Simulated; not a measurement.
# Li2Nb2O6, a composed functional: a self-consistent calculation at fixed positions

Program: an electronic-structure code (development build), plane waves with its own PAW datasets. The cell is strained, with displaced atoms. It was generated, and needn't be a real material.

## Input

Lengths are in Å, energies in eV and positions fractional. Keys for the starting density, mixing and convergence are left out.

```yaml
crystal:
  lattice:
    - [2.718748, 4.654896, -0.037824]
    - [-2.712097, 4.651056, 0.005045]
    - [-0.039955, -3.11864, 4.761403]
  atoms:
    - { symbol: Li, position: [0.286023, 0.29464, 0.86321] }
    - { symbol: Li, position: [0.798703, 0.777216, 0.360627] }
    - { symbol: Nb, position: [0.040479, 0.012317, 0.055528] }
    - { symbol: Nb, position: [0.528385, 0.500573, 0.555129] }
    - { symbol: O, position: [0.140484, 0.372828, 0.259221] }
    - { symbol: O, position: [0.743213, 0.148584, 0.253987] }
    - { symbol: O, position: [0.352915, 0.748978, 0.25098] }
    - { symbol: O, position: [0.242531, 0.857295, 0.743352] }
    - { symbol: O, position: [0.871639, 0.631682, 0.743101] }
    - { symbol: O, position: [0.634907, 0.239782, 0.728589] }
kpoints:
  mp_grid: { grid: [4, 4, 4], shift: [0.0, 0.5, 0.5] }
magnetization:
  spin_polarized: false
scf:
  occupations: { method: fermi_dirac }
  lower_state_search: "off"
hamiltonian:
  pseudopotentials: { kind: paw }
  xc:
    exchange: { pbe: { weight: 1.0, kappa: 1.124, mu: 0.1734 } }
    correlation: pbe
basis:
  ecutwfc: 420
```

## Result

- Free energy: -12853.8052 eV per cell, -1285.3805 eV per atom (its zero depends on the PAW datasets)
- Energy extrapolated to zero smearing: -12853.8052 eV per cell
- Valence electrons: 68
- k-points at the start of the run: 32
- Spin: not polarised

Electrons near each atom are the smooth valence density's integral over a sphere (radii in Å: Li 1.40, Nb 1.40, O 0.95). The spheres may overlap, only waves up to 11 Å⁻¹ are summed, and the values aren't ionic charges.

| Atom | Electrons |
|---|---|
| Li 1 | 2.73 |
| Li 2 | 2.76 |
| Nb 3 | 11.73 |
| Nb 4 | 11.99 |
| O 5 | 5.72 |
| O 6 | 5.66 |
| O 7 | 5.73 |
| O 8 | 5.68 |
| O 9 | 5.70 |
| O 10 | 5.77 |

Long-wave Fourier components of the smooth valence density, as its integral over the cell times exp(-iG·r), in electrons:

| h k l | d, Å | Re | Im |
|---|---|---|---|
| 0 0 1 | 4.750 | -1.68 | -0.08 |
| 0 1 0 | 4.466 | -0.78 | -0.62 |
| 1 0 0 | 4.435 | 0.42 | -1.23 |
| 1 1 -1 | 4.432 | -0.07 | -1.37 |
| 1 0 -1 | 3.950 | 18.2 | -0.39 |
| 0 1 -1 | 3.898 | 17.6 | 3.22 |
| 1 1 0 | 3.883 | 17.9 | -0.94 |
| 0 1 1 | 2.850 | 9.14 | -6.61 |
| 1 1 -2 | 2.838 | 8.19 | 8.22 |
| 1 0 1 | 2.814 | 7.98 | -9.53 |
| 1 -1 0 | 2.715 | 2.49 | -2.73 |
| 2 1 -1 | 2.695 | 4.40 | -1.48 |
| 1 2 -1 | 2.692 | 4.23 | 0.64 |
| 1 0 -2 | 2.455 | -1.12 | -0.72 |

This state isn't known to be the ground state.
